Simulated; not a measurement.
# SrCl, PBE0: a self-consistent calculation at fixed positions

Program: an electronic-structure code (development build), plane waves with its own PAW datasets. The cell is a known structure type with other elements put in, at an estimated volume. It was generated, and needn't be a real material.

## Input

Lengths are in Å, energies in eV and positions fractional. Keys for the starting density, mixing and convergence are left out.

```yaml
crystal:
  lattice:
    - [3.912911, 0.0, 0.0]
    - [0.0, 3.912911, 0.0]
    - [0.0, 0.0, 3.912911]
  atoms:
    - { symbol: Sr, position: [0.0, 0.0, 0.0] }
    - { symbol: Cl, position: [0.5, 0.5, 0.5] }
kpoints:
  mp_grid: { grid: [3, 3, 3], shift: [0, 0, 0] }
magnetization:
  spin_polarized: false
scf:
  occupations: { method: methfessel_paxton, width: 0.0539 }
hamiltonian:
  pseudopotentials: { kind: paw }
  xc: pbe0
basis:
  ecutwfc: 420
```

## Result

The hybrid ran on the mesh above. Its free energy and density were then corrected to a 5×5×5 mesh, by adding the change that a PBE run showed between the two meshes.

- Free energy: -4629.2682 eV per cell, -2314.6341 eV per atom (its zero depends on the PAW datasets)
- Valence electrons: 17
- k-points at the start of the run: 4
- Spin: not polarised

Electrons near each atom are the smooth valence density's integral over a sphere (radii in Å: Sr 1.40, Cl 1.28). The spheres may overlap, only waves up to 11 Å⁻¹ are summed, and the values aren't ionic charges.

| Atom | Electrons |
|---|---|
| Sr 1 | 8.02 |
| Cl 2 | 6.19 |

Long-wave Fourier components of the smooth valence density, as its integral over the cell times exp(-iG·r), in electrons:

| h k l | d, Å | Re | Im |
|---|---|---|---|
| 0 0 1 | 3.913 | 1.25 | 0.00 |
| 0 1 0 | 3.913 | 1.25 | 0.00 |
| 1 0 0 | 3.913 | 1.25 | 0.00 |
| 0 1 1 | 2.767 | 7.25 | 0.00 |
| 0 1 -1 | 2.767 | 7.25 | 0.00 |
| 1 0 1 | 2.767 | 7.25 | 0.00 |
| 1 0 -1 | 2.767 | 7.25 | 0.00 |
| 1 1 0 | 2.767 | 7.25 | 0.00 |
| 1 -1 0 | 2.767 | 7.25 | 0.00 |
| 1 1 1 | 2.259 | 1.03 | 0.00 |
| 1 1 -1 | 2.259 | 1.03 | 0.00 |
| 1 -1 1 | 2.259 | 1.03 | 0.00 |
| 1 -1 -1 | 2.259 | 1.03 | 0.00 |
| 0 0 2 | 1.956 | 3.48 | 0.00 |

This state isn't known to be the ground state.
